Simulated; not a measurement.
# Fe2OsSc6, PBE: a self-consistent calculation at fixed positions

Program: an electronic-structure code (development build), plane waves with its own PAW datasets. The cell is a known structure type with other elements put in, then strained and with its atoms displaced. It was generated, and needn't be a real material.

## Input

Lengths are in Å, energies in eV and positions fractional. Keys for the starting density, mixing and convergence are left out.

```yaml
crystal:
  lattice:
    - [7.124125, -0.054994, 0.012111]
    - [-3.609689, 6.127365, -0.090618]
    - [0.006136, -0.049468, 3.651842]
  atoms:
    - { symbol: Fe, position: [0.332002, 0.665056, 0.001593] }
    - { symbol: Fe, position: [0.664226, 0.32787, 0.9943] }
    - { symbol: Os, position: [0.00483, 0.004164, 0.50259] }
    - { symbol: Sc, position: [0.611741, 0.005198, 0.50613] }
    - { symbol: Sc, position: [0.389241, 0.386337, 0.496675] }
    - { symbol: Sc, position: [0.998643, 0.613769, 0.502853] }
    - { symbol: Sc, position: [0.23843, 0.99137, 0.996495] }
    - { symbol: Sc, position: [0.75782, 0.758402, 0.000391] }
    - { symbol: Sc, position: [0.992726, 0.228529, 0.995096] }
kpoints:
  mp_grid: { grid: [3, 3, 5], shift: [0.0, 0.0, 0.5] }
magnetization:
  spin_polarized: false
scf:
  occupations: { method: fermi_dirac }
  lower_state_search: "off"
hamiltonian:
  pseudopotentials: { kind: paw }
  xc: pbe
basis:
  ecutwfc: 420
```

## Result

- Free energy: -33159.6433 eV per cell, -3684.4048 eV per atom (its zero depends on the PAW datasets)
- Energy extrapolated to zero smearing: -33159.5219 eV per cell
- Valence electrons: 114
- k-points at the start of the run: 23
- Spin: not polarised

Electrons near each atom are the smooth valence density's integral over a sphere (radii in Å: Fe 1.40, Os 1.40, Sc 1.40). The spheres may overlap, only waves up to 11 Å⁻¹ are summed, and the values aren't ionic charges.

| Atom | Electrons |
|---|---|
| Fe 1 | 15.59 |
| Fe 2 | 15.62 |
| Os 3 | 15.51 |
| Sc 4 | 9.66 |
| Sc 5 | 9.65 |
| Sc 6 | 9.65 |
| Sc 7 | 10.06 |
| Sc 8 | 10.03 |
| Sc 9 | 10.12 |

Long-wave Fourier components of the smooth valence density, as its integral over the cell times exp(-iG·r), in electrons:

| h k l | d, Å | Re | Im |
|---|---|---|---|
| 1 -1 0 | 6.193 | 4.43 | -0.47 |
| 1 0 0 | 6.110 | 4.67 | -0.03 |
| 0 1 0 | 6.098 | 5.87 | -0.41 |
| 0 0 1 | 3.651 | 14.6 | 1.16 |
| 2 -1 0 | 3.562 | 19.7 | -2.98 |
| 1 -2 0 | 3.554 | 18.6 | 2.87 |
| 1 1 0 | 3.507 | 20.9 | 3.33 |
| 0 1 -1 | 3.171 | -10.5 | 0.17 |
| 1 -1 1 | 3.168 | -10.4 | 0.14 |
| 1 0 -1 | 3.149 | -10.0 | 0.13 |
| 1 -1 -1 | 3.122 | -11.0 | 0.98 |
| 1 0 1 | 3.119 | -11.1 | 0.62 |
| 2 -2 0 | 3.096 | 0.47 | 1.01 |
| 0 1 1 | 3.095 | -9.29 | 1.06 |

This state isn't known to be the ground state.
